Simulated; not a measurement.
# Mo4Li4S8, PBE: a self-consistent calculation at fixed positions

Program: an electronic-structure code (development build), plane waves with its own PAW datasets. The cell matches entry 1531962 of the Crystallography Open Database, at 1.019 times its volume per atom.

## Input

Lengths are in Å, energies in eV and positions fractional. Keys for the starting density, mixing and convergence are left out.

```yaml
crystal:
  lattice:
    - [3.787749, 5.561652, 0.0]
    - [-3.218793, 5.561652, 0.0]
    - [0.102074, 0.23661, 6.2838]
  atoms:
    - { symbol: Mo, position: [0.506, 0.2282, 0.5138] }
    - { symbol: Mo, position: [0.494, 0.7718, 0.4862] }
    - { symbol: Li, position: [0.03, 0.7181, 0.013] }
    - { symbol: Li, position: [0.97, 0.2819, 0.987] }
    - { symbol: Mo, position: [0.9187, 0.8064, 0.4977] }
    - { symbol: Mo, position: [0.0813, 0.1936, 0.5023] }
    - { symbol: S, position: [0.1033, 0.4336, 0.7569] }
    - { symbol: S, position: [0.8967, 0.5664, 0.2431] }
    - { symbol: S, position: [0.6638, 0.899, 0.7863] }
    - { symbol: S, position: [0.3362, 0.101, 0.2137] }
    - { symbol: S, position: [0.1349, 0.8809, 0.771] }
    - { symbol: S, position: [0.8651, 0.1191, 0.229] }
    - { symbol: S, position: [0.6979, 0.3757, 0.7441] }
    - { symbol: S, position: [0.3021, 0.6243, 0.2559] }
    - { symbol: Li, position: [0.537, 0.1986, 0.009] }
    - { symbol: Li, position: [0.463, 0.8014, 0.991] }
kpoints:
  mp_grid: { grid: [3, 3, 3], shift: [0.0, 0.0, 0.5] }
magnetization:
  spin_polarized: false
scf:
  occupations: { method: fermi_dirac }
  lower_state_search: "off"
hamiltonian:
  pseudopotentials: { kind: paw }
  xc: pbe
basis:
  ecutwfc: 420
```

## Result

- Free energy: -27869.1881 eV per cell, -1741.8243 eV per atom (its zero depends on the PAW datasets)
- Energy extrapolated to zero smearing: -27869.1510 eV per cell
- Valence electrons: 116
- k-points at the start of the run: 14
- Spin: not polarised

Electrons near each atom are the smooth valence density's integral over a sphere (radii in Å: Mo 1.40, Li 1.40, S 1.32). The spheres may overlap, only waves up to 11 Å⁻¹ are summed, and the values aren't ionic charges.

| Atom | Electrons |
|---|---|
| Mo 1 | 12.45 |
| Mo 2 | 12.45 |
| Li 3 | 3.72 |
| Li 4 | 3.72 |
| Mo 5 | 12.76 |
| Mo 6 | 12.76 |
| S 7 | 5.51 |
| S 8 | 5.51 |
| S 9 | 5.58 |
| S 10 | 5.58 |
| S 11 | 5.46 |
| S 12 | 5.46 |
| S 13 | 5.40 |
| S 14 | 5.40 |
| Li 15 | 3.30 |
| Li 16 | 3.30 |

Long-wave Fourier components of the smooth valence density, as the integral over the cell of the density times exp(-iG·r), in electrons:

| h k l | d, Å | Re | Im |
|---|---|---|---|
| 0 0 1 | 6.284 | -34.0 | 0.00 |
| 1 0 0 | 6.061 | 3.14 | 0.00 |
| 0 1 0 | 5.791 | 11.1 | 0.00 |
| 1 1 0 | 5.558 | -6.45 | 0.00 |
| 1 0 1 | 4.436 | -0.71 | 0.00 |
| 1 0 -1 | 4.292 | 6.15 | 0.00 |
| 0 1 1 | 4.275 | -6.23 | 0.00 |
| 1 1 1 | 4.243 | 2.27 | 0.00 |
| 0 1 -1 | 4.242 | -8.35 | 0.00 |
| 1 1 -1 | 4.087 | 4.73 | 0.00 |
| 1 -1 0 | 3.498 | 0.99 | 0.00 |
| 2 1 0 | 3.345 | -7.91 | 0.00 |
| 1 2 0 | 3.208 | -1.32 | 0.00 |
| 0 0 2 | 3.142 | 17.5 | 0.00 |

This state isn't known to be the ground state.
